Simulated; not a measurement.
# Se2LuCs, r2SCAN: a self-consistent calculation at fixed positions

Program: an electronic-structure code (development build), plane waves with its own PAW datasets. The cell is a known structure type with other elements put in, then strained and with its atoms displaced. It was generated, and needn't be a real material.

## Input

Lengths are in Å, energies in eV and positions fractional. Keys for the starting density, mixing and convergence are left out.

```yaml
crystal:
  lattice:
    - [4.341213, 0.151188, 0.23067]
    - [-2.039674, 3.650629, 0.100359]
    - [0.352407, -2.009391, 7.971959]
  atoms:
    - { symbol: Se, position: [0.213673, 0.447695, 0.687659] }
    - { symbol: Se, position: [0.744169, 0.521647, 0.304087] }
    - { symbol: Lu, position: [0.509492, 0.99349, 0.489255] }
    - { symbol: Cs, position: [0.994017, 0.996985, 0.007314] }
kpoints:
  mp_grid: { grid: [5, 5, 3], shift: [0.0, 0.5, 0.5] }
magnetization:
  spin_polarized: false
scf:
  occupations: { method: cold, width: 0.1495 }
  lower_state_search: "off"
hamiltonian:
  pseudopotentials: { kind: paw }
  xc: r2scan
basis:
  ecutwfc: 500
```

## Result

- Free energy: -31393.0988 eV per cell, -7848.2747 eV per atom (its zero depends on the PAW datasets)
- Energy extrapolated to zero smearing: -31393.0988 eV per cell
- Valence electrons: 66
- k-points at the start of the run: 38
- Spin: not polarised

Electrons near each atom are the smooth valence density's integral over a sphere (radii in Å: Se 1.40, Lu 1.40, Cs 1.40). The spheres may overlap, only waves up to 11 Å⁻¹ are summed, and the values aren't ionic charges.

| Atom | Electrons |
|---|---|
| Se 1 | 15.10 |
| Se 2 | 15.19 |
| Lu 3 | 22.70 |
| Cs 4 | 6.71 |

Long-wave Fourier components of the smooth valence density, as its integral over the cell times exp(-iG·r), in electrons:

| h k l | d, Å | Re | Im |
|---|---|---|---|
| 0 0 1 | 8.043 | -26.6 | -2.16 |
| 0 0 2 | 4.022 | 4.96 | 1.21 |
| 1 0 0 | 3.873 | -12.4 | 1.66 |
| 0 1 0 | 3.654 | -0.85 | -1.47 |
| 0 1 -1 | 3.600 | -11.4 | 0.98 |
| 1 -1 0 | 3.577 | -11.2 | 2.06 |
| 1 -1 1 | 3.510 | -0.95 | -2.19 |
| 1 0 -1 | 3.506 | -0.74 | -4.51 |
| 1 0 1 | 3.474 | 43.7 | 3.51 |
| 0 1 1 | 3.108 | -1.64 | -0.42 |
| 1 -1 -1 | 3.071 | 39.7 | -2.49 |
| 0 1 -2 | 3.010 | 39.3 | -0.42 |
| 1 -1 2 | 2.947 | -2.04 | 0.29 |
| 1 0 -2 | 2.806 | -1.22 | 4.52 |

This state isn't known to be the ground state.
